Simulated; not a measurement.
# YBr6LiCs2, r2SCAN: a self-consistent calculation at fixed positions

Program: an electronic-structure code (development build), plane waves with its own PAW datasets. The cell is a known structure type with other elements put in, at an estimated volume. It was generated, and needn't be a real material.

## Input

Lengths are in Å, energies in eV and positions fractional. Keys for the starting density, mixing and convergence are left out.

```yaml
crystal:
  lattice:
    - [0.0, 5.468826, 5.468826]
    - [5.468826, 0.0, 5.468826]
    - [5.468826, 5.468826, 0.0]
  atoms:
    - { symbol: "Y", position: [0.0, 0.0, 0.0] }
    - { symbol: Br, position: [0.74954, 0.25046, 0.25046] }
    - { symbol: Br, position: [0.25046, 0.74954, 0.25046] }
    - { symbol: Br, position: [0.25046, 0.74954, 0.74954] }
    - { symbol: Br, position: [0.74954, 0.25046, 0.74954] }
    - { symbol: Br, position: [0.25046, 0.25046, 0.74954] }
    - { symbol: Br, position: [0.74954, 0.74954, 0.25046] }
    - { symbol: Li, position: [0.5, 0.5, 0.5] }
    - { symbol: Cs, position: [0.25, 0.25, 0.25] }
    - { symbol: Cs, position: [0.75, 0.75, 0.75] }
kpoints:
  mp_grid: { grid: [3, 3, 3], shift: [0.0, 0.0, 0.0] }
magnetization:
  spin_polarized: false
scf:
  occupations: { method: fermi_dirac }
  lower_state_search: "off"
hamiltonian:
  pseudopotentials: { kind: paw }
  xc: r2scan
basis:
  ecutwfc: 500
```

## Result

- Free energy: -32214.7543 eV per cell, -3221.4754 eV per atom (its zero depends on the PAW datasets)
- Energy extrapolated to zero smearing: -32214.7543 eV per cell
- Valence electrons: 74
- k-points at the start of the run: 4
- Spin: not polarised

Electrons near each atom are the smooth valence density's integral over a sphere (radii in Å: Y 1.40, Br 1.40, Li 1.40, Cs 1.40). The spheres may overlap, only waves up to 11 Å⁻¹ are summed, and the values aren't ionic charges.

| Atom | Electrons |
|---|---|
| Y 1 | 8.82 |
| Br 2 | 6.16 |
| Br 3 | 6.16 |
| Br 4 | 6.16 |
| Br 5 | 6.16 |
| Br 6 | 6.16 |
| Br 7 | 6.16 |
| Li 8 | 2.50 |
| Cs 9 | 6.68 |
| Cs 10 | 6.68 |

Long-wave Fourier components of the smooth valence density, as the integral over the cell of the density times exp(-iG·r), in electrons:

| h k l | d, Å | Re | Im |
|---|---|---|---|
| 0 1 0 | 6.315 | 6.23 | 0.00 |
| 1 0 0 | 6.315 | 6.23 | 0.00 |
| 1 1 1 | 6.315 | 6.23 | 0.00 |
| 0 0 1 | 6.315 | 6.23 | 0.00 |
| 0 1 1 | 5.469 | 9.13 | 0.00 |
| 1 0 1 | 5.469 | 9.13 | 0.00 |
| 1 1 0 | 5.469 | 9.13 | 0.00 |
| 1 1 2 | 3.867 | 9.09 | 0.00 |
| 1 2 1 | 3.867 | 9.09 | 0.00 |
| 1 -1 0 | 3.867 | 9.09 | 0.00 |
| 2 1 1 | 3.867 | 9.09 | 0.00 |
| 0 1 -1 | 3.867 | 9.09 | 0.00 |
| 1 0 -1 | 3.867 | 9.09 | 0.00 |
| 0 2 1 | 3.298 | 3.87 | 0.00 |

This state isn't known to be the ground state.
